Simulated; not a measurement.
# InPd2Er, PBE: a self-consistent calculation at fixed positions

Program: an electronic-structure code (development build), plane waves with its own PAW datasets. The cell is strained, with displaced atoms. It was generated, and needn't be a real material.

## Input

Lengths are in Å, energies in eV and positions fractional. Keys for the starting density, mixing and convergence are left out.

```yaml
crystal:
  lattice:
    - [0.03636, 3.334297, 3.201471]
    - [3.360381, 0.02441, 3.213421]
    - [3.390574, 3.376439, -0.005782]
  atoms:
    - { symbol: In, position: [0.948533, 0.986142, 0.027798] }
    - { symbol: Pd, position: [0.190401, 0.226945, 0.35947] }
    - { symbol: Pd, position: [0.724911, 0.730359, 0.790316] }
    - { symbol: Er, position: [0.501112, 0.428906, 0.580978] }
kpoints:
  mp_grid: { grid: [5, 5, 5], shift: [0.5, 0.0, 0.0] }
magnetization:
  spin_polarized: false
scf:
  occupations: { method: fermi_dirac }
  lower_state_search: "off"
hamiltonian:
  pseudopotentials: { kind: paw }
  xc: pbe
basis:
  ecutwfc: 420
```

## Result

- Free energy: -31631.7433 eV per cell, -7907.9358 eV per atom (its zero depends on the PAW datasets)
- Energy extrapolated to zero smearing: -31631.4434 eV per cell
- Valence electrons: 71
- k-points at the start of the run: 63
- Spin: not polarised

Electrons near each atom are the smooth valence density's integral over a sphere (radii in Å: In 1.40, Pd 1.40, Er 1.40). The spheres may overlap, only waves up to 11 Å⁻¹ are summed, and the values aren't ionic charges.

| Atom | Electrons |
|---|---|
| In 1 | 11.68 |
| Pd 2 | 17.45 |
| Pd 3 | 17.41 |
| Er 4 | 20.26 |

Long-wave Fourier components of the smooth valence density, as its integral over the cell times exp(-iG·r), in electrons:

| h k l | d, Å | Re | Im |
|---|---|---|---|
| 0 0 1 | 3.841 | -10.9 | 9.25 |
| 1 1 1 | 3.832 | -5.13 | 3.08 |
| 0 1 0 | 3.797 | -5.68 | -6.36 |
| 1 0 0 | 3.778 | -5.18 | 3.76 |
| 0 1 1 | 3.357 | 0.42 | 6.52 |
| 1 0 1 | 3.343 | -2.92 | -1.33 |
| 1 1 0 | 3.210 | -1.39 | 0.15 |
| 1 1 2 | 2.393 | 31.5 | -15.5 |
| 1 -1 0 | 2.345 | 34.5 | -1.50 |
| 1 2 1 | 2.322 | 34.5 | 7.36 |
| 0 1 -1 | 2.322 | 26.9 | 21.3 |
| 1 0 -1 | 2.318 | 28.1 | 20.0 |
| 2 1 1 | 2.309 | 34.3 | 5.63 |
| 1 2 2 | 2.026 | -9.71 | 3.88 |

This state isn't known to be the ground state.
